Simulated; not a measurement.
# W2GaAlB2, PBE: a self-consistent calculation at fixed positions

Program: an electronic-structure code (development build), plane waves with its own PAW datasets. The cell is a crystal's, with a point defect. It was generated, and needn't be a real material.

## Input

Lengths are in Å, energies in eV and positions fractional. Keys for the starting density, mixing and convergence are left out.

```yaml
crystal:
  lattice:
    - [3.165327, 0.070549, -0.05572]
    - [1.429451, -6.928028, -0.049205]
    - [0.053986, -0.009523, -3.009088]
  atoms:
    - { symbol: W, position: [0.913364, 0.175578, 0.764012] }
    - { symbol: W, position: [0.101199, 0.819064, 0.244512] }
    - { symbol: Ga, position: [0.300822, 0.396034, 0.267313] }
    - { symbol: Al, position: [0.700488, 0.602323, 0.751224] }
    - { symbol: B, position: [0.459587, 0.074064, 0.246573] }
    - { symbol: B, position: [0.531982, 0.932342, 0.748085] }
kpoints:
  mp_grid: { grid: [6, 3, 6], shift: [0.5, 0.5, 0.0] }
magnetization:
  spin_polarized: false
scf:
  occupations: { method: fermi_dirac }
  lower_state_search: "off"
hamiltonian:
  pseudopotentials: { kind: paw }
  xc: pbe
basis:
  ecutwfc: 420
```

## Result

- Free energy: -25402.8272 eV per cell, -4233.8045 eV per atom (its zero depends on the PAW datasets)
- Energy extrapolated to zero smearing: -25402.8098 eV per cell
- Valence electrons: 50
- k-points at the start of the run: 54
- Spin: not polarised

Electrons near each atom are the smooth valence density's integral over a sphere (radii in Å: W 1.40, Ga 1.40, Al 1.40, B 1.15). The spheres may overlap, only waves up to 11 Å⁻¹ are summed, and the values aren't ionic charges.

| Atom | Electrons |
|---|---|
| W 1 | 12.98 |
| W 2 | 12.93 |
| Ga 3 | 12.67 |
| Al 4 | 2.73 |
| B 5 | 3.52 |
| B 6 | 3.50 |

Long-wave Fourier components of the smooth valence density, as its integral over the cell times exp(-iG·r), in electrons:

| h k l | d, Å | Re | Im |
|---|---|---|---|
| 0 1 0 | 6.958 | 4.04 | -5.82 |
| 0 2 0 | 3.479 | -5.72 | 8.16 |
| 1 0 0 | 3.113 | 6.81 | -8.87 |
| 1 1 0 | 3.054 | 7.00 | 7.71 |
| 0 0 1 | 3.008 | -0.05 | -8.51 |
| 0 1 1 | 2.768 | 6.60 | 7.04 |
| 0 1 -1 | 2.753 | -4.28 | -6.54 |
| 1 -1 0 | 2.668 | 3.63 | 4.67 |
| 1 2 0 | 2.560 | 4.46 | -4.44 |
| 0 3 0 | 2.319 | -6.58 | -7.72 |
| 0 2 1 | 2.284 | 13.3 | -2.73 |
| 0 2 -1 | 2.267 | -14.3 | 0.63 |
| 1 0 1 | 2.200 | -11.8 | 3.45 |
| 1 1 1 | 2.183 | 12.6 | 1.40 |

This state isn't known to be the ground state.
